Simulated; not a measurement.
# Os2Si2La, RPBE with spin-orbit coupling: a self-consistent calculation at fixed positions

Program: an electronic-structure code (development build), plane waves with its own PAW datasets. The cell is strained, with displaced atoms. It was generated, and needn't be a real material.

## Input

Lengths are in Å, energies in eV and positions fractional. Keys for the starting density, mixing and convergence are left out.

```yaml
crystal:
  lattice:
    - [-0.012679, 4.257461, 0.007444]
    - [4.22475, -0.012679, -0.03255]
    - [2.145026, 2.113474, -5.052208]
  atoms:
    - { symbol: Os, position: [0.770624, 0.228577, 0.479414] }
    - { symbol: Os, position: [0.277663, 0.752942, 0.483162] }
    - { symbol: Si, position: [0.327828, 0.341944, 0.263831] }
    - { symbol: Si, position: [0.582737, 0.56233, 0.778142] }
    - { symbol: La, position: [0.951464, 0.051969, 0.011731] }
kpoints:
  mp_grid: { grid: [5, 5, 4], shift: [0.5, 0.5, 0.0] }
magnetization:
  noncollinear: true
  spin_orbit: true
scf:
  occupations: { method: gaussian, width: 0.012 }
hamiltonian:
  pseudopotentials: { kind: paw_fr }
  xc: rpbe
basis:
  ecutwfc: 420
```

## Result

- Free energy: -30398.4635 eV per cell, -6079.6927 eV per atom (its zero depends on the PAW datasets)
- Energy extrapolated to zero smearing: -30398.4633 eV per cell
- Valence electrons: 51
- k-points at the start of the run: 51
- Spin: spinor wavefunctions, with every site's spin moment under 0.01 μB

Electrons near each atom are the smooth valence density's integral over a sphere (radii in Å: Os 1.40, Si 1.40, La 1.40). The spheres may overlap, only waves up to 11 Å⁻¹ are summed, and the values aren't ionic charges.

| Atom | Electrons |
|---|---|
| Os 1 | 15.00 |
| Os 2 | 14.97 |
| Si 3 | 4.29 |
| Si 4 | 3.67 |
| La 5 | 8.34 |

Long-wave Fourier components of the smooth valence density, as its integral over the cell times exp(-iG·r), in electrons:

| h k l | d, Å | Re | Im |
|---|---|---|---|
| 0 0 1 | 5.039 | -18.2 | -3.68 |
| 1 0 0 | 3.927 | 2.58 | 1.11 |
| 0 1 1 | 3.917 | 0.89 | -3.11 |
| 1 0 1 | 3.917 | 3.66 | 0.92 |
| 0 1 0 | 3.875 | 4.47 | -2.67 |
| 1 -1 0 | 3.008 | -12.4 | 6.21 |
| 1 1 1 | 2.990 | -12.1 | 0.23 |
| 0 1 2 | 2.649 | 5.35 | -0.92 |
| 1 0 -1 | 2.642 | 3.92 | 1.51 |
| 1 0 2 | 2.633 | 3.21 | 0.47 |
| 0 1 -1 | 2.610 | 2.69 | -0.35 |
| 1 -1 -1 | 2.598 | 16.7 | -3.04 |
| 1 1 2 | 2.581 | 17.9 | 1.59 |
| 1 -1 1 | 2.567 | 17.7 | 0.09 |

This state isn't known to be the ground state.
